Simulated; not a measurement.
# CdSnNa2S4, HSE06: a self-consistent calculation at fixed positions

Program: an electronic-structure code (development build), plane waves with its own PAW datasets. The cell is strained, with displaced atoms. It was generated, and needn't be a real material.

## Input

Lengths are in Å, energies in eV and positions fractional. Keys for the starting density, mixing and convergence are left out.

```yaml
crystal:
  lattice:
    - [4.532204, 4.828888, -0.121965]
    - [4.608544, -4.904102, -0.079786]
    - [4.678997, -0.016731, -4.869514]
  atoms:
    - { symbol: Cd, position: [0.000829, 0.987731, 0.505627] }
    - { symbol: Sn, position: [0.253505, 0.747692, 0.984616] }
    - { symbol: Na, position: [0.808765, 0.192052, 0.985616] }
    - { symbol: Na, position: [0.550008, 0.463604, 0.494225] }
    - { symbol: S, position: [0.611701, 0.84852, 0.979825] }
    - { symbol: S, position: [0.142245, 0.388549, 0.020247] }
    - { symbol: S, position: [0.329451, 0.072429, 0.576043] }
    - { symbol: S, position: [0.922471, 0.67471, 0.407344] }
kpoints:
  mp_grid: { grid: [2, 2, 2], shift: [0, 0, 0] }
magnetization:
  spin_polarized: false
scf:
  occupations: { method: gaussian, width: 0.0716 }
hamiltonian:
  pseudopotentials: { kind: paw }
  xc: hse06
basis:
  ecutwfc: 420
```

## Result

The hybrid ran on the mesh above. Its free energy and density were then corrected to a 4×4×4 mesh, by adding the change that a PBE run showed between the two meshes.

- Free energy: -20876.3032 eV per cell, -2609.5379 eV per atom (its zero depends on the PAW datasets)
- Valence electrons: 76
- k-points at the start of the run: 8
- Spin: not polarised

Electrons near each atom are the smooth valence density's integral over a sphere (radii in Å: Cd 1.40, Sn 1.40, Na 1.40, S 1.32). The spheres may overlap, only waves up to 11 Å⁻¹ are summed, and the values aren't ionic charges.

| Atom | Electrons |
|---|---|
| Cd 1 | 18.67 |
| Sn 2 | 12.47 |
| Na 3 | 8.23 |
| Na 4 | 8.40 |
| S 5 | 5.37 |
| S 6 | 5.39 |
| S 7 | 5.44 |
| S 8 | 5.41 |

Long-wave Fourier components of the smooth valence density, as the integral over the cell of the density times exp(-iG·r), in electrons:

| h k l | d, Å | Re | Im |
|---|---|---|---|
| 0 1 1 | 5.559 | -7.95 | 8.75 |
| 1 0 1 | 5.530 | -6.56 | -8.29 |
| 0 1 0 | 5.421 | 13.4 | 6.49 |
| 1 0 0 | 5.333 | 13.6 | -4.15 |
| 1 -1 0 | 4.866 | 7.10 | 0.17 |
| 0 0 1 | 4.765 | -4.90 | 1.62 |
| 1 1 1 | 4.566 | -5.58 | 1.61 |
| 1 -1 1 | 3.420 | -34.8 | 20.8 |
| 1 -1 -1 | 3.389 | -33.0 | 22.8 |
| 1 1 2 | 3.373 | 25.4 | 1.97 |
| 0 2 1 | 3.357 | -34.7 | 1.11 |
| 2 0 1 | 3.303 | -34.0 | -3.95 |
| 1 1 0 | 3.225 | 25.5 | 0.15 |
| 1 -2 -1 | 2.930 | -13.3 | 0.43 |

This state isn't known to be the ground state.
